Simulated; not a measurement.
# Zn4O4, a composed functional: a self-consistent calculation at fixed positions

Program: an electronic-structure code (development build), plane waves with its own PAW datasets. The cell is strained, with displaced atoms. It was generated, and needn't be a real material.

## Input

Lengths are in Å, energies in eV and positions fractional. Keys for the starting density, mixing and convergence are left out.

```yaml
crystal:
  lattice:
    - [4.994609, 2.768151, 0.161676]
    - [-1.67234, 2.781091, -0.056207]
    - [0.174595, -0.003212, 5.395948]
  atoms:
    - { symbol: Zn, position: [0.325033, 0.992347, 0.040136] }
    - { symbol: Zn, position: [0.816522, 0.460126, 0.971993] }
    - { symbol: Zn, position: [0.163184, 0.495517, 0.487892] }
    - { symbol: Zn, position: [0.665247, 0.014884, 0.495985] }
    - { symbol: O, position: [0.339465, 0.99949, 0.355729] }
    - { symbol: O, position: [0.836211, 0.493618, 0.357875] }
    - { symbol: O, position: [0.174663, 0.518108, 0.828136] }
    - { symbol: O, position: [0.664616, 0.000241, 0.854795] }
kpoints:
  mp_grid: { grid: [3, 6, 4], shift: [0.5, 0.5, 0.5] }
magnetization:
  spin_polarized: false
scf:
  occupations: { method: fermi_dirac }
  lower_state_search: "off"
hamiltonian:
  pseudopotentials: { kind: paw }
  xc: { exchange: pbe, correlation: pbe }
basis:
  ecutwfc: 420
```

## Result

- Free energy: -15546.1939 eV per cell, -1943.2742 eV per atom (its zero depends on the PAW datasets)
- Energy extrapolated to zero smearing: -15546.1938 eV per cell
- Valence electrons: 72
- k-points at the start of the run: 36
- Spin: not polarised

Electrons near each atom are the smooth valence density's integral over a sphere (radii in Å: Zn 1.40, O 0.95). The spheres may overlap, only waves up to 11 Å⁻¹ are summed, and the values aren't ionic charges.

| Atom | Electrons |
|---|---|
| Zn 1 | 11.94 |
| Zn 2 | 11.71 |
| Zn 3 | 11.90 |
| Zn 4 | 11.72 |
| O 5 | 5.78 |
| O 6 | 5.66 |
| O 7 | 5.64 |
| O 8 | 5.71 |

Long-wave Fourier components of the smooth valence density, as its integral over the cell times exp(-iG·r), in electrons:

| h k l | d, Å | Re | Im |
|---|---|---|---|
| 1 0 0 | 5.700 | -0.77 | 0.20 |
| 0 0 1 | 5.387 | -1.34 | -1.18 |
| 1 0 1 | 4.028 | -4.43 | 2.32 |
| 1 0 -1 | 3.812 | 2.47 | -0.83 |
| 0 1 0 | 3.242 | 0.26 | -2.45 |
| 1 -1 0 | 2.860 | -27.4 | 0.27 |
| 2 0 0 | 2.850 | -26.6 | -1.32 |
| 0 1 -1 | 2.818 | 0.91 | 3.10 |
| 1 1 0 | 2.778 | -20.5 | -0.91 |
| 0 1 1 | 2.739 | 0.62 | -3.64 |
| 0 0 2 | 2.694 | 24.8 | 16.2 |
| 1 -1 1 | 2.587 | -10.6 | -17.1 |
| 2 0 1 | 2.579 | 8.96 | 16.9 |
| 1 0 2 | 2.489 | -5.87 | 4.50 |

This state isn't known to be the ground state.
